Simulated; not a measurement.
# Cl2Cr4O8, PBE +U: a self-consistent calculation at fixed positions

Program: an electronic-structure code (development build), plane waves with its own PAW datasets. The cell is a known structure type with other elements put in, at an estimated volume. It was generated, and needn't be a real material.

## Input

Lengths are in Å, energies in eV and positions fractional. Keys for the starting density, mixing and convergence are left out.

```yaml
crystal:
  lattice:
    - [0.0, 4.34099775, 4.34099775]
    - [4.34099775, 0.0, 4.34099775]
    - [4.34099775, 4.34099775, 0.0]
  atoms:
    - { symbol: Cl, position: [0.125, 0.125, 0.125] }
    - { symbol: Cl, position: [0.875, 0.875, 0.875] }
    - { symbol: Cr, position: [0.5, 0.5, 0.5] }
    - { symbol: Cr, position: [0.0, 0.5, 0.5] }
    - { symbol: Cr, position: [0.5, 0.5, 0.0] }
    - { symbol: Cr, position: [0.5, 0.0, 0.5] }
    - { symbol: O, position: [0.2614, 0.2614, 0.2614] }
    - { symbol: O, position: [0.2842, 0.7386, 0.7386] }
    - { symbol: O, position: [0.2614, 0.2614, 0.7158] }
    - { symbol: O, position: [0.7386, 0.2842, 0.7386] }
    - { symbol: O, position: [0.7158, 0.2614, 0.2614] }
    - { symbol: O, position: [0.7386, 0.7386, 0.7386] }
    - { symbol: O, position: [0.2614, 0.7158, 0.2614] }
    - { symbol: O, position: [0.7386, 0.7386, 0.2842] }
kpoints:
  mp_grid: { grid: [4, 4, 4], shift: [0.0, 0.0, 0.0] }
magnetization:
  spin_polarized: true
scf:
  occupations: { method: fermi_dirac }
hamiltonian:
  pseudopotentials: { kind: paw }
  xc: pbe
  hubbard:
    projectors: all-electron-ortho-atomic
    sites: [{ species: Cr, l: d, u: 7.38, j: 0.88 }]
basis:
  ecutwfc: 420
```

## Result

- Free energy: -20187.3906 eV per cell, -1441.9565 eV per atom (its zero depends on the PAW datasets)
- Energy extrapolated to zero smearing: -20187.3366 eV per cell
- Valence electrons: 118
- k-points at the start of the run: 8
- Spin: collinear
- Total spin moment of the cell: about 6.3 μB

Electrons near each atom are the smooth valence density's integral over a sphere (radii in Å: Cl 1.28, Cr 1.40, O 0.95). The spheres may overlap, only waves up to 11 Å⁻¹ are summed, and the values aren't ionic charges. The spin moments are the program's own, from other spheres that don't overlap.

| Atom | Electrons | Spin moment, μB |
|---|---|---|
| Cl 1 | 6.11 | -0.94 |
| Cl 2 | 6.11 | -0.94 |
| Cr 3 | 13.46 | 2.43 |
| Cr 4 | 13.46 | 2.43 |
| Cr 5 | 13.46 | 2.43 |
| Cr 6 | 13.46 | 2.43 |
| O 7 | 5.65 | -0.30 |
| O 8 | 5.65 | -0.30 |
| O 9 | 5.65 | -0.30 |
| O 10 | 5.65 | -0.30 |
| O 11 | 5.65 | -0.30 |
| O 12 | 5.65 | -0.30 |
| O 13 | 5.65 | -0.30 |
| O 14 | 5.65 | -0.30 |

Long-wave Fourier components of the smooth valence density, as its integral over the cell times exp(-iG·r), in electrons:

| h k l | d, Å | Re | Im |
|---|---|---|---|
| 0 0 1 | 5.013 | -20.5 | 0.00 |
| 0 1 0 | 5.013 | -20.5 | 0.00 |
| 1 0 0 | 5.013 | -20.5 | 0.00 |
| 1 1 1 | 5.013 | 20.5 | 0.00 |
| 0 1 -1 | 3.070 | 7.62 | 0.00 |
| 1 0 -1 | 3.070 | 7.62 | 0.00 |
| 1 1 2 | 3.070 | -7.62 | 0.00 |
| 1 2 1 | 3.070 | -7.62 | 0.00 |
| 1 -1 0 | 3.070 | 7.62 | 0.00 |
| 2 1 1 | 3.070 | -7.62 | 0.00 |
| 0 1 2 | 2.618 | -19.4 | 0.00 |
| 0 2 1 | 2.618 | -19.4 | 0.00 |
| 1 0 2 | 2.618 | -19.4 | 0.00 |
| 1 1 -1 | 2.618 | 19.4 | 0.00 |

This state isn't known to be the ground state.
